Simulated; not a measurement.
# Te8Ba2Ge4, a composed functional: a self-consistent calculation at fixed positions

Program: an electronic-structure code (development build), plane waves with its own PAW datasets. The cell is a known structure type with other elements put in, then strained and with its atoms displaced. It was generated, and needn't be a real material.

## Input

Lengths are in Å, energies in eV and positions fractional. Keys for the starting density, mixing and convergence are left out.

```yaml
crystal:
  lattice:
    - [3.273681, 5.647023, 0.001]
    - [3.277285, -5.649113, 6.0e-06]
    - [-0.001737, -0.000995, -11.317878]
  atoms:
    - { symbol: Te, position: [0.663454, 0.814906, 0.998089] }
    - { symbol: Te, position: [0.343124, 0.183193, 0.996207] }
    - { symbol: Te, position: [0.802672, 0.668599, 0.494797] }
    - { symbol: Te, position: [0.18766, 0.337087, 0.506037] }
    - { symbol: Ba, position: [0.488803, 0.497729, 0.742575] }
    - { symbol: Ba, position: [0.493327, 0.492525, 0.247091] }
    - { symbol: Te, position: [0.507094, 0.006594, 0.67635] }
    - { symbol: Te, position: [0.997929, 0.503785, 0.832169] }
    - { symbol: Te, position: [0.510263, 0.003439, 0.325297] }
    - { symbol: Te, position: [0.005535, 0.512243, 0.182359] }
    - { symbol: Ge, position: [0.238284, 0.764744, 0.995917] }
    - { symbol: Ge, position: [0.752218, 0.244901, 0.996442] }
    - { symbol: Ge, position: [0.753267, 0.249247, 0.504274] }
    - { symbol: Ge, position: [0.245802, 0.747381, 0.493542] }
kpoints:
  mp_grid: { grid: [3, 3, 2], shift: [0.0, 0.5, 0.0] }
magnetization:
  spin_polarized: false
scf:
  occupations: { method: fermi_dirac, width: 0.027 }
  lower_state_search: "off"
hamiltonian:
  pseudopotentials: { kind: paw }
  xc: { exchange: rpw86, correlation: pbe }
basis:
  ecutwfc: 420
```

## Result

- Free energy: -85571.7528 eV per cell, -6112.2681 eV per atom (its zero depends on the PAW datasets)
- Energy extrapolated to zero smearing: -85571.7431 eV per cell
- Valence electrons: 204
- k-points at the start of the run: 10
- Spin: not polarised

Electrons near each atom are the smooth valence density's integral over a sphere (radii in Å: Te 1.40, Ba 1.40, Ge 1.40). The spheres may overlap, only waves up to 11 Å⁻¹ are summed, and the values aren't ionic charges.

| Atom | Electrons |
|---|---|
| Te 1 | 14.25 |
| Te 2 | 14.33 |
| Te 3 | 14.23 |
| Te 4 | 14.29 |
| Ba 5 | 7.43 |
| Ba 6 | 7.43 |
| Te 7 | 14.25 |
| Te 8 | 14.31 |
| Te 9 | 14.26 |
| Te 10 | 14.19 |
| Ge 11 | 13.18 |
| Ge 12 | 13.16 |
| Ge 13 | 13.12 |
| Ge 14 | 13.07 |

Long-wave Fourier components of the smooth valence density, as its integral over the cell times exp(-iG·r), in electrons:

| h k l | d, Å | Re | Im |
|---|---|---|---|
| 0 0 1 | 11.318 | -0.19 | 0.51 |
| 0 1 0 | 5.668 | -15.4 | 0.37 |
| 1 0 0 | 5.665 | -17.2 | 1.04 |
| 0 0 2 | 5.659 | 57.1 | 3.00 |
| 1 -1 0 | 5.648 | -56.7 | -0.94 |
| 0 1 -1 | 5.069 | -0.44 | -0.05 |
| 0 1 1 | 5.068 | 4.26 | 1.48 |
| 1 0 -1 | 5.067 | 1.00 | 0.12 |
| 1 0 1 | 5.065 | 1.14 | -1.48 |
| 1 -1 -1 | 5.054 | -1.30 | -3.81 |
| 1 -1 1 | 5.053 | -2.45 | -3.14 |
| 0 1 -2 | 4.005 | 11.5 | 0.20 |
| 0 1 2 | 4.005 | 6.56 | 0.27 |
| 1 0 -2 | 4.005 | 8.18 | -0.70 |

This state isn't known to be the ground state.
